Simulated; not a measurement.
# C2H6, PBE: a self-consistent calculation at fixed positions

Program: an electronic-structure code (development build), plane waves with its own PAW datasets. The system is an isolated atom, molecule or cluster in a periodic box.

## Input

Lengths are in Å, energies in eV and positions fractional. Keys for the starting density, mixing and convergence are left out.

```yaml
crystal:
  lattice:
    - [13.453482, 0.0, 0.0]
    - [0.0, 13.367147, 0.0]
    - [0.0, 0.0, 13.967093]
  atoms:
    - { symbol: C, position: [0.515153095, 0.52176246, 0.553765821] }
    - { symbol: C, position: [0.499434367, 0.498874634, 0.449312495] }
    - { symbol: H, position: [0.534368773, 0.448434296, 0.591583448] }
    - { symbol: H, position: [0.575991425, 0.57325286, 0.559365469] }
    - { symbol: H, position: [0.443168556, 0.548575732, 0.574571705] }
    - { symbol: H, position: [0.424008575, 0.509853886, 0.428069507] }
    - { symbol: H, position: [0.524961615, 0.42674714, 0.436098879] }
    - { symbol: H, position: [0.551439359, 0.547922597, 0.408416552] }
kpoints:
  mp_grid: { grid: [1, 1, 1], shift: [0.0, 0.0, 0.0] }
magnetization:
  spin_polarized: false
scf:
  occupations: { method: cold, width: 0.0157 }
  lower_state_search: "off"
hamiltonian:
  pseudopotentials: { kind: paw }
  xc: pbe
basis:
  ecutwfc: 420
```

## Result

- Free energy: -598.3643 eV per cell, -74.7955 eV per atom (its zero depends on the PAW datasets)
- Energy extrapolated to zero smearing: -598.3643 eV per cell
- Valence electrons: 14
- k-points at the start of the run: 1
- Spin: not polarised

Electrons near each atom are the smooth valence density's integral over a sphere (radii in Å: C 1.06, H 0.66). The spheres may overlap, only waves up to 11 Å⁻¹ are summed, and the values aren't ionic charges.

| Atom | Electrons |
|---|---|
| C 1 | 4.65 |
| C 2 | 4.72 |
| H 3 | 0.82 |
| H 4 | 0.90 |
| H 5 | 0.90 |
| H 6 | 0.91 |
| H 7 | 0.95 |
| H 8 | 0.85 |

Long-wave Fourier components of the smooth valence density, as its integral over the cell times exp(-iG·r), in electrons:

| h k l | d, Å | Re | Im |
|---|---|---|---|
| 0 0 1 | 13.967 | -12.6 | 0.06 |
| 1 0 0 | 13.454 | -13.3 | 0.69 |
| 0 1 0 | 13.367 | -13.3 | 0.84 |
| 1 0 1 | 9.690 | 11.7 | -0.66 |
| 1 0 -1 | 9.690 | 12.2 | -0.55 |
| 0 1 1 | 9.657 | 11.6 | -0.79 |
| 0 1 -1 | 9.657 | 12.2 | -0.73 |
| 1 1 0 | 9.482 | 12.5 | -1.35 |
| 1 -1 0 | 9.482 | 12.7 | 0.14 |
| 1 1 1 | 7.845 | -10.8 | 1.24 |
| 1 1 -1 | 7.845 | -11.8 | 1.18 |
| 1 -1 1 | 7.845 | -11.5 | -0.12 |
| 1 -1 -1 | 7.845 | -11.4 | -0.17 |
| 0 0 2 | 6.984 | 8.87 | -0.09 |

This state isn't known to be the ground state.
